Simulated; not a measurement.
# SrPt3Al2, PBEsol: a self-consistent calculation at fixed positions

Program: an electronic-structure code (development build), plane waves with its own PAW datasets. The cell is a known structure type with other elements put in, at an estimated volume, with no exact symmetry. It was generated, and needn't be a real material.

## Input

Lengths are in Å, energies in eV and positions fractional. Keys for the starting density, mixing and convergence are left out.

```yaml
crystal:
  lattice:
    - [5.86991046, 0.00574148, 0.03938932]
    - [-2.92998245, 4.97952196, -0.06498657]
    - [0.02708413, -0.035961, 3.97604638]
  atoms:
    - { symbol: Sr, position: [0.020403, 0.968205, 0.05455] }
    - { symbol: Pt, position: [0.489876, 0.019462, 0.468264] }
    - { symbol: Pt, position: [0.537765, 0.522158, 0.517759] }
    - { symbol: Pt, position: [0.005227, 0.449774, 0.567258] }
    - { symbol: Al, position: [0.709497, 0.384377, 0.062781] }
    - { symbol: Al, position: [0.280785, 0.655919, 0.025206] }
kpoints:
  mp_grid: { grid: [4, 4, 5], shift: [0.5, 0.0, 0.5] }
magnetization:
  spin_polarized: false
scf:
  occupations: { method: fermi_dirac }
  lower_state_search: "off"
hamiltonian:
  pseudopotentials: { kind: paw }
  xc: pbesol
basis:
  ecutwfc: 420
```

## Result

- Free energy: -41697.1328 eV per cell, -6949.5221 eV per atom (its zero depends on the PAW datasets)
- Energy extrapolated to zero smearing: -41697.0952 eV per cell
- Valence electrons: 70
- k-points at the start of the run: 40
- Spin: not polarised

Electrons near each atom are the smooth valence density's integral over a sphere (radii in Å: Sr 1.40, Pt 1.40, Al 1.40). The spheres may overlap, only waves up to 11 Å⁻¹ are summed, and the values aren't ionic charges.

| Atom | Electrons |
|---|---|
| Sr 1 | 8.09 |
| Pt 2 | 17.00 |
| Pt 3 | 16.99 |
| Pt 4 | 17.14 |
| Al 5 | 2.58 |
| Al 6 | 2.45 |

Long-wave Fourier components of the smooth valence density, as its integral over the cell times exp(-iG·r), in electrons:

| h k l | d, Å | Re | Im |
|---|---|---|---|
| 1 0 0 | 5.062 | -8.08 | 1.13 |
| 1 -1 0 | 5.052 | -8.98 | -1.78 |
| 0 1 0 | 4.982 | -9.22 | -2.66 |
| 0 0 1 | 3.975 | -30.6 | 1.57 |
| 1 -1 1 | 3.156 | 10.4 | -4.18 |
| 0 1 -1 | 3.135 | 12.4 | 13.3 |
| 1 0 1 | 3.130 | 15.6 | 2.02 |
| 1 0 -1 | 3.123 | 16.2 | -6.42 |
| 1 -1 -1 | 3.093 | 15.4 | 0.39 |
| 0 1 1 | 3.080 | 14.7 | -5.25 |
| 2 -1 0 | 2.935 | -4.90 | 8.38 |
| 1 1 0 | 2.893 | -5.82 | -5.92 |
| 1 -2 0 | 2.888 | -7.70 | -11.9 |
| 2 0 0 | 2.531 | 29.1 | -4.58 |

This state isn't known to be the ground state.
